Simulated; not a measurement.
# Eu3Pt7B2, PBE: a self-consistent calculation at fixed positions

Program: an electronic-structure code (development build), plane waves with its own PAW datasets. The cell is strained, with displaced atoms. It was generated, and needn't be a real material.

## Input

Lengths are in Å, energies in eV and positions fractional. Keys for the starting density, mixing and convergence are left out.

```yaml
crystal:
  lattice:
    - [5.642937, 0.032557, 0.118996]
    - [-2.793273, 4.785137, -0.040864]
    - [-2.648365, 1.613791, 7.757175]
  atoms:
    - { symbol: Eu, position: [0.134224, 0.821739, 0.4371] }
    - { symbol: Eu, position: [0.878986, 0.16693, 0.579156] }
    - { symbol: Eu, position: [0.023341, 0.013177, 0.010331] }
    - { symbol: Pt, position: [0.578204, 0.447299, 0.19059] }
    - { symbol: Pt, position: [0.606867, 0.998489, 0.194699] }
    - { symbol: Pt, position: [0.030981, 0.398628, 0.175528] }
    - { symbol: Pt, position: [0.418323, 0.550998, 0.779103] }
    - { symbol: Pt, position: [0.921785, 0.526816, 0.823791] }
    - { symbol: Pt, position: [0.40445, 0.046349, 0.811908] }
    - { symbol: Pt, position: [0.475723, 0.468184, 0.486732] }
    - { symbol: B, position: [0.313364, 0.660545, 0.973958] }
    - { symbol: B, position: [0.668706, 0.30607, 0.004985] }
kpoints:
  mp_grid: { grid: [4, 4, 3], shift: [0.0, 0.5, 0.0] }
magnetization:
  spin_polarized: false
scf:
  occupations: { method: fermi_dirac }
  lower_state_search: "off"
hamiltonian:
  pseudopotentials: { kind: paw }
  xc: pbe
basis:
  ecutwfc: 420
```

## Result

- Free energy: -114259.9818 eV per cell, -9521.6652 eV per atom (its zero depends on the PAW datasets)
- Energy extrapolated to zero smearing: -114258.6880 eV per cell
- Valence electrons: 183
- k-points at the start of the run: 24
- Spin: not polarised

Electrons near each atom are the smooth valence density's integral over a sphere (radii in Å: Eu 1.40, Pt 1.40, B 1.15). The spheres may overlap, only waves up to 11 Å⁻¹ are summed, and the values aren't ionic charges.

| Atom | Electrons |
|---|---|
| Eu 1 | 14.74 |
| Eu 2 | 14.76 |
| Eu 3 | 14.84 |
| Pt 4 | 17.11 |
| Pt 5 | 17.47 |
| Pt 6 | 17.41 |
| Pt 7 | 17.07 |
| Pt 8 | 17.28 |
| Pt 9 | 17.23 |
| Pt 10 | 16.88 |
| B 11 | 3.11 |
| B 12 | 3.71 |

Long-wave Fourier components of the smooth valence density, as its integral over the cell times exp(-iG·r), in electrons:

| h k l | d, Å | Re | Im |
|---|---|---|---|
| 0 0 1 | 7.805 | 12.3 | 0.04 |
| 1 0 0 | 4.823 | -7.08 | -0.42 |
| 1 -1 -1 | 4.708 | -13.2 | -1.56 |
| 0 1 0 | 4.697 | -16.1 | -14.1 |
| 1 -1 0 | 4.524 | -5.04 | -0.94 |
| 0 1 1 | 4.454 | -0.12 | -7.19 |
| 1 0 -1 | 4.447 | -6.92 | 4.91 |
| 0 0 2 | 3.903 | -14.3 | -3.86 |
| 1 0 1 | 3.828 | 17.1 | 3.20 |
| 0 1 -1 | 3.699 | 10.0 | -1.45 |
| 1 -1 -2 | 3.672 | -4.98 | -0.94 |
| 1 -1 1 | 3.421 | -2.70 | -2.54 |
| 0 1 2 | 3.365 | -5.61 | 0.59 |
| 1 0 -2 | 3.315 | 3.33 | -3.07 |

This state isn't known to be the ground state.
